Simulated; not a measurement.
# Ag3PdO4, PBE with spin-orbit coupling: a self-consistent calculation at fixed positions

Program: an electronic-structure code (development build), plane waves with its own PAW datasets. The cell is a known structure type with other elements put in, at an estimated volume. It was generated, and needn't be a real material.

## Input

Lengths are in Å, energies in eV and positions fractional. Keys for the starting density, mixing and convergence are left out.

```yaml
crystal:
  lattice:
    - [0.0, 5.51600587, 0.0]
    - [5.50597631, -2.75800243, 0.0]
    - [0.0, 0.0, -3.93140786]
  atoms:
    - { symbol: Ag, position: [0.2521, 0.5042, 0.0] }
    - { symbol: Ag, position: [0.7479, 0.4958, 0.0] }
    - { symbol: Pd, position: [0.5, 0.0, 0.0], spin: 1, spin_axis: [0.0, 0.0, -1.0] }
    - { symbol: O, position: [0.3721, 0.2528, 0.0] }
    - { symbol: O, position: [0.6279, 0.7472, 0.0] }
    - { symbol: O, position: [0.8807, 0.2528, 0.0] }
    - { symbol: O, position: [0.1193, 0.7472, 0.0] }
    - { symbol: Ag, position: [0.0, 0.0, 0.0] }
kpoints:
  mp_grid: { grid: [4, 3, 5], shift: [0.5, 0.5, 0.0] }
magnetization:
  noncollinear: true
  spin_orbit: true
scf:
  occupations: { method: fermi_dirac }
hamiltonian:
  pseudopotentials: { kind: paw_fr }
  xc: pbe
basis:
  ecutwfc: 420
```

## Result

- Free energy: -32008.5451 eV per cell, -4001.0681 eV per atom (its zero depends on the PAW datasets)
- Energy extrapolated to zero smearing: -32008.4773 eV per cell
- Valence electrons: 99
- k-points at the start of the run: 18
- Spin: spinor wavefunctions, with every site's spin moment under 0.01 μB

Electrons near each atom are the smooth valence density's integral over a sphere (radii in Å: Ag 1.40, Pd 1.40, O 0.95). The spheres may overlap, only waves up to 11 Å⁻¹ are summed, and the values aren't ionic charges.

| Atom | Electrons |
|---|---|
| Ag 1 | 18.97 |
| Ag 2 | 18.97 |
| Pd 3 | 17.88 |
| O 4 | 5.85 |
| O 5 | 5.85 |
| O 6 | 5.85 |
| O 7 | 5.85 |
| Ag 8 | 18.94 |

Long-wave Fourier components of the smooth valence density, as its integral over the cell times exp(-iG·r), in electrons:

| h k l | d, Å | Re | Im |
|---|---|---|---|
| 0 1 0 | 5.506 | -1.27 | 0.00 |
| 1 0 0 | 4.932 | 0.88 | 0.00 |
| 1 -1 0 | 4.932 | 0.88 | 0.00 |
| 0 0 1 | 3.931 | 77.7 | 0.00 |
| 0 1 1 | 3.200 | -1.35 | 0.00 |
| 0 1 -1 | 3.200 | -1.35 | 0.00 |
| 1 0 1 | 3.074 | 1.02 | 0.00 |
| 1 0 -1 | 3.074 | 1.02 | 0.00 |
| 1 -1 1 | 3.074 | 1.02 | 0.00 |
| 1 -1 -1 | 3.074 | 1.02 | 0.00 |
| 1 1 0 | 3.056 | 1.56 | 0.00 |
| 1 -2 0 | 3.056 | 1.56 | 0.00 |
| 2 -1 0 | 2.758 | 29.4 | 0.00 |
| 0 2 0 | 2.753 | 29.3 | 0.00 |

This state isn't known to be the ground state.
